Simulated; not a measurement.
# Cl8Li6CoHf, PBE: a self-consistent calculation at fixed positions

Program: an electronic-structure code (development build), plane waves with its own PAW datasets. The cell is a crystal's, with a point defect. It was generated, and needn't be a real material.

## Input

Lengths are in Å, energies in eV and positions fractional. Keys for the starting density, mixing and convergence are left out.

```yaml
crystal:
  lattice:
    - [-0.00031, 5.284932, 5.282882]
    - [5.292033, -0.003672, 5.286245]
    - [5.292491, 5.288753, -0.004131]
  atoms:
    - { symbol: Cl, position: [0.754686, 0.238121, 0.247567] }
    - { symbol: Cl, position: [0.236615, 0.747288, 0.257059] }
    - { symbol: Cl, position: [0.251023, 0.754224, 0.757252] }
    - { symbol: Cl, position: [0.748595, 0.245808, 0.757046] }
    - { symbol: Cl, position: [0.255425, 0.242292, 0.757468] }
    - { symbol: Cl, position: [0.780857, 0.734836, 0.248556] }
    - { symbol: Cl, position: [0.267322, 0.249898, 0.230578] }
    - { symbol: Cl, position: [0.76031, 0.750125, 0.756084] }
    - { symbol: Li, position: [0.509648, 0.004344, 0.99258] }
    - { symbol: Li, position: [0.522237, 0.995819, 0.510441] }
    - { symbol: Li, position: [0.012153, 0.491427, 0.496999] }
    - { symbol: Li, position: [0.998865, 0.505145, 0.008046] }
    - { symbol: Li, position: [0.501731, 0.485156, 0.999603] }
    - { symbol: Li, position: [0.998011, 0.010665, 0.482935] }
    - { symbol: Co, position: [0.996203, 0.00834, 0.993961] }
    - { symbol: Hf, position: [0.519912, 0.530643, 0.499437] }
kpoints:
  mp_grid: { grid: [3, 3, 3], shift: [0.0, 0.5, 0.5] }
magnetization:
  spin_polarized: false
scf:
  occupations: { method: fermi_dirac }
  lower_state_search: "off"
hamiltonian:
  pseudopotentials: { kind: paw }
  xc: pbe
basis:
  ecutwfc: 420
```

## Result

- Free energy: -30730.0149 eV per cell, -1920.6259 eV per atom (its zero depends on the PAW datasets)
- Energy extrapolated to zero smearing: -30729.8162 eV per cell
- Valence electrons: 117
- k-points at the start of the run: 14
- Spin: not polarised

Electrons near each atom are the smooth valence density's integral over a sphere (radii in Å: Cl 1.28, Li 1.40, Co 1.39, Hf 1.40). The spheres may overlap, only waves up to 11 Å⁻¹ are summed, and the values aren't ionic charges.

| Atom | Electrons |
|---|---|
| Cl 1 | 6.25 |
| Cl 2 | 6.24 |
| Cl 3 | 6.28 |
| Cl 4 | 6.29 |
| Cl 5 | 6.23 |
| Cl 6 | 6.31 |
| Cl 7 | 6.24 |
| Cl 8 | 6.24 |
| Li 9 | 2.56 |
| Li 10 | 2.52 |
| Li 11 | 2.55 |
| Li 12 | 2.57 |
| Li 13 | 2.56 |
| Li 14 | 2.52 |
| Co 15 | 16.26 |
| Hf 16 | 23.98 |

Long-wave Fourier components of the smooth valence density, as its integral over the cell times exp(-iG·r), in electrons:

| h k l | d, Å | Re | Im |
|---|---|---|---|
| 0 0 1 | 6.111 | -5.76 | 0.40 |
| 0 1 0 | 6.110 | -6.63 | 3.12 |
| 1 0 0 | 6.105 | -5.97 | 3.55 |
| 1 1 1 | 6.104 | -5.47 | 7.16 |
| 0 1 1 | 5.292 | 32.6 | -4.48 |
| 1 0 1 | 5.289 | 32.6 | -3.86 |
| 1 1 0 | 5.287 | 31.8 | -4.43 |
| 0 1 -1 | 3.742 | 29.3 | -6.73 |
| 1 1 2 | 3.741 | 28.7 | -4.48 |
| 1 -1 0 | 3.741 | 29.4 | 0.60 |
| 1 0 -1 | 3.740 | 29.5 | -1.58 |
| 1 2 1 | 3.740 | 27.2 | -11.3 |
| 2 1 1 | 3.736 | 28.0 | -8.33 |
| 0 1 2 | 3.192 | -6.24 | 3.68 |

This state isn't known to be the ground state.
